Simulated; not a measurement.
# Br6Pr2, a composed functional: a self-consistent calculation at fixed positions

Program: an electronic-structure code (development build), plane waves with its own PAW datasets. The cell is strained, with displaced atoms. It was generated, and needn't be a real material.

## Input

Lengths are in Å, energies in eV and positions fractional. Keys for the starting density, mixing and convergence are left out.

```yaml
crystal:
  lattice:
    - [4.006432, 6.855699, 0.017475]
    - [-3.940679, 6.817737, 0.027125]
    - [-0.005377, 0.01435, 4.416888]
  atoms:
    - { symbol: Br, position: [0.348789, 0.047317, 0.210378] }
    - { symbol: Br, position: [0.923752, 0.355819, 0.801171] }
    - { symbol: Br, position: [0.602315, 0.34704, 0.18521] }
    - { symbol: Br, position: [0.717008, 0.913621, 0.742458] }
    - { symbol: Br, position: [0.102597, 0.569689, 0.27061] }
    - { symbol: Br, position: [0.342072, 0.722505, 0.780772] }
    - { symbol: Pr, position: [0.657403, 0.719815, 0.228243] }
    - { symbol: Pr, position: [0.326445, 0.29892, 0.763883] }
kpoints:
  mp_grid: { grid: [3, 3, 4], shift: [0.0, 0.0, 0.5] }
magnetization:
  spin_polarized: false
scf:
  occupations: { method: fermi_dirac, width: 0.0168 }
  lower_state_search: standard
hamiltonian:
  pseudopotentials: { kind: paw }
  xc: { exchange: r2scan, correlation: pbe }
basis:
  ecutwfc: 500
```

## Result

- Free energy: -30662.3252 eV per cell, -3832.7907 eV per atom (its zero depends on the PAW datasets)
- Energy extrapolated to zero smearing: -30662.3247 eV per cell
- Valence electrons: 68
- k-points at the start of the run: 18
- Spin: not polarised

Electrons near each atom are the smooth valence density's integral over a sphere (radii in Å: Br 1.40, Pr 1.40). The spheres may overlap, only waves up to 11 Å⁻¹ are summed, and the values aren't ionic charges.

| Atom | Electrons |
|---|---|
| Br 1 | 6.36 |
| Br 2 | 6.14 |
| Br 3 | 6.15 |
| Br 4 | 6.22 |
| Br 5 | 6.19 |
| Br 6 | 6.12 |
| Pr 7 | 10.37 |
| Pr 8 | 10.29 |

Long-wave Fourier components of the smooth valence density, as its integral over the cell times exp(-iG·r), in electrons:

| h k l | d, Å | Re | Im |
|---|---|---|---|
| 1 0 0 | 6.899 | -13.3 | -1.83 |
| 0 1 0 | 6.842 | -7.98 | 0.44 |
| 1 1 0 | 6.836 | -16.3 | -0.27 |
| 0 0 1 | 4.417 | 6.48 | 0.29 |
| 1 -1 0 | 3.973 | 3.07 | 3.04 |
| 2 1 0 | 3.970 | 6.36 | 0.42 |
| 1 2 0 | 3.937 | 2.19 | -2.15 |
| 1 0 1 | 3.722 | 4.18 | 3.53 |
| 1 1 1 | 3.721 | -4.81 | -0.80 |
| 0 1 1 | 3.720 | 7.34 | -0.21 |
| 1 0 -1 | 3.718 | -8.95 | -2.57 |
| 0 1 -1 | 3.702 | -9.18 | -3.31 |
| 1 1 -1 | 3.699 | 5.53 | -4.10 |
| 2 0 0 | 3.450 | -7.93 | 0.61 |

This state isn't known to be the ground state.
